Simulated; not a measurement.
# Sn2Er2Pt4, a composed functional: a self-consistent calculation at fixed positions

Program: an electronic-structure code (development build), plane waves with its own PAW datasets. The cell matches entry 1524782 of the Crystallography Open Database, at 1.029 times its volume per atom.

## Input

Lengths are in Å, energies in eV and positions fractional. Keys for the starting density, mixing and convergence are left out.

```yaml
crystal:
  lattice:
    - [2.270424, 3.932488, 0.0]
    - [-2.270424, 3.932488, 0.0]
    - [0.0, 0.0, 9.024154]
  atoms:
    - { symbol: Sn, position: [0.0, 0.0, 0.0] }
    - { symbol: Sn, position: [0.0, 0.0, 0.5] }
    - { symbol: Er, position: [0.3333, 0.3334, 0.25] }
    - { symbol: Er, position: [0.6666, 0.6667, 0.75] }
    - { symbol: Pt, position: [0.3333, 0.3334, 0.59] }
    - { symbol: Pt, position: [0.6666, 0.6667, 0.09] }
    - { symbol: Pt, position: [0.3333, 0.3334, 0.91] }
    - { symbol: Pt, position: [0.6667, 0.6667, 0.41] }
kpoints:
  mp_grid: { grid: [5, 5, 2], shift: [0.0, 0.0, 0.0] }
magnetization:
  spin_polarized: false
scf:
  occupations: { method: fermi_dirac }
  lower_state_search: "off"
hamiltonian:
  pseudopotentials: { kind: paw }
  xc: { exchange: { rpbe: 0.2, rpw86: 0.8 }, correlation: pbe }
basis:
  ecutwfc: 420
```

## Result

- Free energy: -86775.2022 eV per cell, -10846.9003 eV per atom (its zero depends on the PAW datasets)
- Energy extrapolated to zero smearing: -86774.5884 eV per cell
- Valence electrons: 144
- k-points at the start of the run: 26
- Spin: not polarised

Electrons near each atom are the smooth valence density's integral over a sphere (radii in Å: Sn 1.40, Er 1.40, Pt 1.40). The spheres may overlap, only waves up to 11 Å⁻¹ are summed, and the values aren't ionic charges.

| Atom | Electrons |
|---|---|
| Sn 1 | 12.41 |
| Sn 2 | 12.41 |
| Er 3 | 20.05 |
| Er 4 | 20.05 |
| Pt 5 | 17.06 |
| Pt 6 | 17.06 |
| Pt 7 | 17.06 |
| Pt 8 | 17.06 |

Long-wave Fourier components of the smooth valence density, as its integral over the cell times exp(-iG·r), in electrons:

| h k l | d, Å | Re | Im |
|---|---|---|---|
| 0 0 2 | 4.512 | 9.94 | 0.00 |
| 0 1 0 | 3.933 | -23.7 | 0.01 |
| 1 0 0 | 3.933 | -23.7 | -0.01 |
| 1 1 0 | 3.933 | -23.7 | 0.00 |
| 1 0 1 | 3.605 | -4.56 | -0.01 |
| 1 0 -1 | 3.605 | 4.55 | 0.00 |
| 0 1 1 | 3.605 | -4.55 | 0.00 |
| 0 1 -1 | 3.605 | 4.55 | 0.00 |
| 1 1 1 | 3.605 | 4.56 | 0.00 |
| 1 1 -1 | 3.605 | -4.55 | -0.01 |
| 0 1 2 | 2.965 | 21.4 | 0.00 |
| 0 1 -2 | 2.965 | 21.4 | 0.00 |
| 1 0 2 | 2.965 | 21.4 | 0.01 |
| 1 0 -2 | 2.965 | 21.4 | 0.00 |

This state isn't known to be the ground state.
